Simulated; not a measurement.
# Co5Th, PBE: a self-consistent calculation at fixed positions

Program: an electronic-structure code (development build), plane waves with its own PAW datasets. The cell is strained, with displaced atoms. It was generated, and needn't be a real material.

## Input

Lengths are in Å, energies in eV and positions fractional. Keys for the starting density, mixing and convergence are left out.

```yaml
crystal:
  lattice:
    - [2.508175, 4.317638, -0.058305]
    - [-2.609178, 4.375951, -0.018294]
    - [-0.032028, -0.0354, 3.934849]
  atoms:
    - { symbol: Co, position: [0.491401, 0.507271, 0.498566] }
    - { symbol: Co, position: [0.516213, 0.002363, 0.490221] }
    - { symbol: Co, position: [0.013775, 0.49995, 0.511627] }
    - { symbol: Co, position: [0.329554, 0.33797, 0.993483] }
    - { symbol: Co, position: [0.663739, 0.650184, 0.004353] }
    - { symbol: Th, position: [0.994203, 0.002868, 0.002498] }
kpoints:
  mp_grid: { grid: [4, 4, 5], shift: [0.5, 0.0, 0.0] }
magnetization:
  spin_polarized: false
scf:
  occupations: { method: fermi_dirac }
  lower_state_search: "off"
hamiltonian:
  pseudopotentials: { kind: paw }
  xc: pbe
basis:
  ecutwfc: 420
```

## Result

- Free energy: -38864.8061 eV per cell, -6477.4677 eV per atom (its zero depends on the PAW datasets)
- Energy extrapolated to zero smearing: -38864.5893 eV per cell
- Valence electrons: 97
- k-points at the start of the run: 40
- Spin: not polarised

Electrons near each atom are the smooth valence density's integral over a sphere (radii in Å: Co 1.39, Th 1.40). The spheres may overlap, only waves up to 11 Å⁻¹ are summed, and the values aren't ionic charges.

| Atom | Electrons |
|---|---|
| Co 1 | 16.92 |
| Co 2 | 16.87 |
| Co 3 | 16.91 |
| Co 4 | 16.99 |
| Co 5 | 16.91 |
| Th 6 | 8.65 |

Long-wave Fourier components of the smooth valence density, as its integral over the cell times exp(-iG·r), in electrons:

| h k l | d, Å | Re | Im |
|---|---|---|---|
| 0 1 0 | 4.454 | -24.1 | -0.29 |
| 1 0 0 | 4.365 | -22.3 | -0.62 |
| 1 1 0 | 4.345 | -20.6 | 2.46 |
| 0 0 1 | 3.934 | -8.02 | 0.13 |
| 1 0 -1 | 2.956 | 2.84 | -1.30 |
| 0 1 1 | 2.956 | 2.99 | -2.67 |
| 1 1 -1 | 2.943 | 5.66 | -2.79 |
| 0 1 -1 | 2.942 | 1.54 | 0.73 |
| 1 1 1 | 2.890 | 4.01 | -3.63 |
| 1 0 1 | 2.889 | 4.45 | 2.00 |
| 1 -1 0 | 2.558 | 13.9 | 2.92 |
| 1 2 0 | 2.546 | 13.7 | 3.12 |
| 2 1 0 | 2.496 | 13.4 | 0.72 |
| 0 2 0 | 2.227 | 24.9 | -1.89 |

This state isn't known to be the ground state.
